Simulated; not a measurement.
# P2Ni2Y, a composed functional: a self-consistent calculation at fixed positions

Program: an electronic-structure code (development build), plane waves with its own PAW datasets. The cell is strained, with displaced atoms. It was generated, and needn't be a real material.

## Input

Lengths are in Å, energies in eV and positions fractional. Keys for the starting density, mixing and convergence are left out.

```yaml
crystal:
  lattice:
    - [0.013831, 3.972791, 0.020611]
    - [3.88618, 0.013831, 0.056165]
    - [1.882095, 1.96839, -4.641874]
  atoms:
    - { symbol: P, position: [0.368229, 0.367341, 0.258471] }
    - { symbol: P, position: [0.613162, 0.625401, 0.768521] }
    - { symbol: Ni, position: [0.724753, 0.224586, 0.486925] }
    - { symbol: Ni, position: [0.220124, 0.771292, 0.5038] }
    - { symbol: "Y", position: [0.976725, 0.017684, 0.017632] }
kpoints:
  mp_grid: { grid: [5, 5, 4], shift: [0.0, 0.5, 0.0] }
magnetization:
  spin_polarized: false
scf:
  occupations: { method: fermi_dirac }
  lower_state_search: "off"
hamiltonian:
  pseudopotentials: { kind: paw }
  xc: { exchange: { rpw86: 0.29, pbe: 0.71 }, correlation: pbe }
basis:
  ecutwfc: 420
```

## Result

- Free energy: -17078.6743 eV per cell, -3415.7349 eV per atom (its zero depends on the PAW datasets)
- Energy extrapolated to zero smearing: -17078.6465 eV per cell
- Valence electrons: 57
- k-points at the start of the run: 51
- Spin: not polarised

Electrons near each atom are the smooth valence density's integral over a sphere (radii in Å: P 1.39, Ni 1.38, Y 1.40). The spheres may overlap, only waves up to 11 Å⁻¹ are summed, and the values aren't ionic charges.

| Atom | Electrons |
|---|---|
| P 1 | 5.15 |
| P 2 | 4.94 |
| Ni 3 | 18.16 |
| Ni 4 | 18.12 |
| Y 5 | 8.98 |

Long-wave Fourier components of the smooth valence density, as its integral over the cell times exp(-iG·r), in electrons:

| h k l | d, Å | Re | Im |
|---|---|---|---|
| 0 0 1 | 4.679 | -23.8 | -1.82 |
| 1 0 0 | 3.670 | 3.19 | 0.82 |
| 1 0 1 | 3.643 | 3.95 | 0.55 |
| 0 1 0 | 3.625 | 7.27 | -0.74 |
| 0 1 1 | 3.552 | -3.33 | -1.43 |
| 1 1 1 | 2.787 | -17.5 | -5.95 |
| 1 -1 0 | 2.768 | -18.1 | -2.84 |
| 0 1 -1 | 2.467 | 3.21 | 0.20 |
| 1 0 -1 | 2.466 | 3.65 | 0.99 |
| 1 0 2 | 2.441 | 3.11 | -0.97 |
| 1 1 0 | 2.424 | 27.5 | 4.59 |
| 0 1 2 | 2.399 | 10.8 | -0.99 |
| 1 -1 1 | 2.396 | 27.2 | 5.09 |
| 1 -1 -1 | 2.369 | 26.7 | 4.42 |

This state isn't known to be the ground state.
